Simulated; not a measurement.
# Sc2, r2SCAN: a self-consistent calculation at fixed positions

Program: an electronic-structure code (development build), plane waves with its own PAW datasets. The cell is a known structure type with other elements put in, then strained and with its atoms displaced. It was generated, and needn't be a real material.

## Input

Lengths are in Å, energies in eV and positions fractional. Keys for the starting density, mixing and convergence are left out.

```yaml
crystal:
  lattice:
    - [1.584593, 2.758382, -0.009531]
    - [-1.601764, 2.768295, -0.034704]
    - [0.039828, -0.040408, 4.999876]
  atoms:
    - { symbol: Sc, position: [0.325184, 0.313987, 0.224549] }
    - { symbol: Sc, position: [0.65443, 0.619542, 0.715673] }
kpoints:
  mp_grid: { grid: [6, 6, 4], shift: [0.0, 0.5, 0.5] }
magnetization:
  spin_polarized: false
scf:
  occupations: { method: fermi_dirac }
  lower_state_search: "off"
hamiltonian:
  pseudopotentials: { kind: paw }
  xc: r2scan
basis:
  ecutwfc: 500
```

## Result

- Free energy: -4281.0367 eV per cell, -2140.5184 eV per atom (its zero depends on the PAW datasets)
- Energy extrapolated to zero smearing: -4280.9782 eV per cell
- Valence electrons: 22
- k-points at the start of the run: 72
- Spin: not polarised

Electrons near each atom are the smooth valence density's integral over a sphere (radii in Å: Sc 1.40). The spheres may overlap, only waves up to 11 Å⁻¹ are summed, and the values aren't ionic charges.

| Atom | Electrons |
|---|---|
| Sc 1 | 9.58 |
| Sc 2 | 9.58 |

Long-wave Fourier components of the smooth valence density, as its integral over the cell times exp(-iG·r), in electrons:

| h k l | d, Å | Re | Im |
|---|---|---|---|
| 0 0 1 | 4.999 | -0.49 | -0.09 |
| 0 1 0 | 2.767 | -6.51 | -1.38 |
| 1 1 0 | 2.763 | -4.60 | -1.29 |
| 1 0 0 | 2.753 | -5.90 | -0.38 |
| 0 0 2 | 2.499 | -9.79 | -3.86 |
| 0 1 -1 | 2.444 | 8.60 | 0.18 |
| 1 1 -1 | 2.435 | -9.20 | -0.78 |
| 1 0 1 | 2.417 | -8.34 | -2.15 |
| 1 0 -1 | 2.406 | 8.80 | -1.09 |
| 1 1 1 | 2.402 | 8.38 | 4.16 |
| 0 1 1 | 2.399 | -7.50 | -3.14 |
| 0 1 -2 | 1.875 | 3.99 | -0.67 |
| 1 1 -2 | 1.869 | 3.46 | -0.36 |
| 1 0 2 | 1.856 | 3.78 | 1.78 |

This state isn't known to be the ground state.
